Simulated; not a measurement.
# Hf2Ge2O8, r2SCAN: a self-consistent calculation at fixed positions

Program: an electronic-structure code (development build), plane waves with its own PAW datasets. The cell is a known structure type with other elements put in, then strained and with its atoms displaced. It was generated, and needn't be a real material.

## Input

Lengths are in Å, energies in eV and positions fractional. Keys for the starting density, mixing and convergence are left out.

```yaml
crystal:
  lattice:
    - [-3.399341, 3.401849, 3.09219]
    - [3.4256, -3.412308, 3.13266]
    - [3.416555, 3.429522, -3.103717]
  atoms:
    - { symbol: Hf, position: [0.870405, 0.121786, 0.749672] }
    - { symbol: Hf, position: [0.13353, 0.885348, 0.257773] }
    - { symbol: Ge, position: [0.384054, 0.637499, 0.750868] }
    - { symbol: Ge, position: [0.611045, 0.368341, 0.238561] }
    - { symbol: O, position: [0.252172, 0.192912, 0.06347] }
    - { symbol: O, position: [0.197407, 0.631213, 0.940088] }
    - { symbol: O, position: [0.633905, 0.194001, 0.425662] }
    - { symbol: O, position: [0.20532, 0.266204, 0.568004] }
    - { symbol: O, position: [0.752474, 0.814991, 0.93385] }
    - { symbol: O, position: [0.796406, 0.722207, 0.42885] }
    - { symbol: O, position: [0.357683, 0.802441, 0.557666] }
    - { symbol: O, position: [0.81574, 0.37565, 0.06472] }
kpoints:
  mp_grid: { grid: [4, 4, 4], shift: [0.0, 0.0, 0.5] }
magnetization:
  spin_polarized: false
scf:
  occupations: { method: fermi_dirac, width: 0.0252 }
  lower_state_search: "off"
hamiltonian:
  pseudopotentials: { kind: paw }
  xc: r2scan
basis:
  ecutwfc: 500
```

## Result

- Free energy: -44632.1584 eV per cell, -3719.3465 eV per atom (its zero depends on the PAW datasets)
- Energy extrapolated to zero smearing: -44632.1584 eV per cell
- Valence electrons: 128
- k-points at the start of the run: 32
- Spin: not polarised

Electrons near each atom are the smooth valence density's integral over a sphere (radii in Å: Hf 1.40, Ge 1.40, O 0.95). The spheres may overlap, only waves up to 11 Å⁻¹ are summed, and the values aren't ionic charges.

| Atom | Electrons |
|---|---|
| Hf 1 | 23.74 |
| Hf 2 | 23.80 |
| Ge 3 | 15.61 |
| Ge 4 | 16.00 |
| O 5 | 5.90 |
| O 6 | 5.82 |
| O 7 | 5.87 |
| O 8 | 5.83 |
| O 9 | 5.86 |
| O 10 | 5.89 |
| O 11 | 5.89 |
| O 12 | 5.83 |

Long-wave Fourier components of the smooth valence density, as the integral over the cell of the density times exp(-iG·r), in electrons:

| h k l | d, Å | Re | Im |
|---|---|---|---|
| 0 0 1 | 4.846 | 0.04 | -0.66 |
| 1 -1 0 | 4.822 | 0.10 | -0.28 |
| 0 1 0 | 4.624 | 14.7 | -0.38 |
| 0 1 -1 | 4.609 | -11.6 | -1.20 |
| 1 0 0 | 4.593 | 11.4 | -0.96 |
| 1 0 -1 | 4.585 | 14.8 | 0.52 |
| 1 -1 -1 | 3.421 | 63.4 | 1.30 |
| 1 -1 1 | 3.416 | -62.8 | 0.43 |
| 1 1 -1 | 3.112 | 0.82 | 0.30 |
| 0 1 1 | 2.756 | -1.86 | -1.08 |
| 1 -2 0 | 2.751 | 0.83 | 0.57 |
| 1 0 1 | 2.748 | -1.74 | 1.72 |
| 0 1 -2 | 2.747 | -0.02 | -1.52 |
| 1 -2 1 | 2.746 | 0.48 | 0.87 |

This state isn't known to be the ground state.
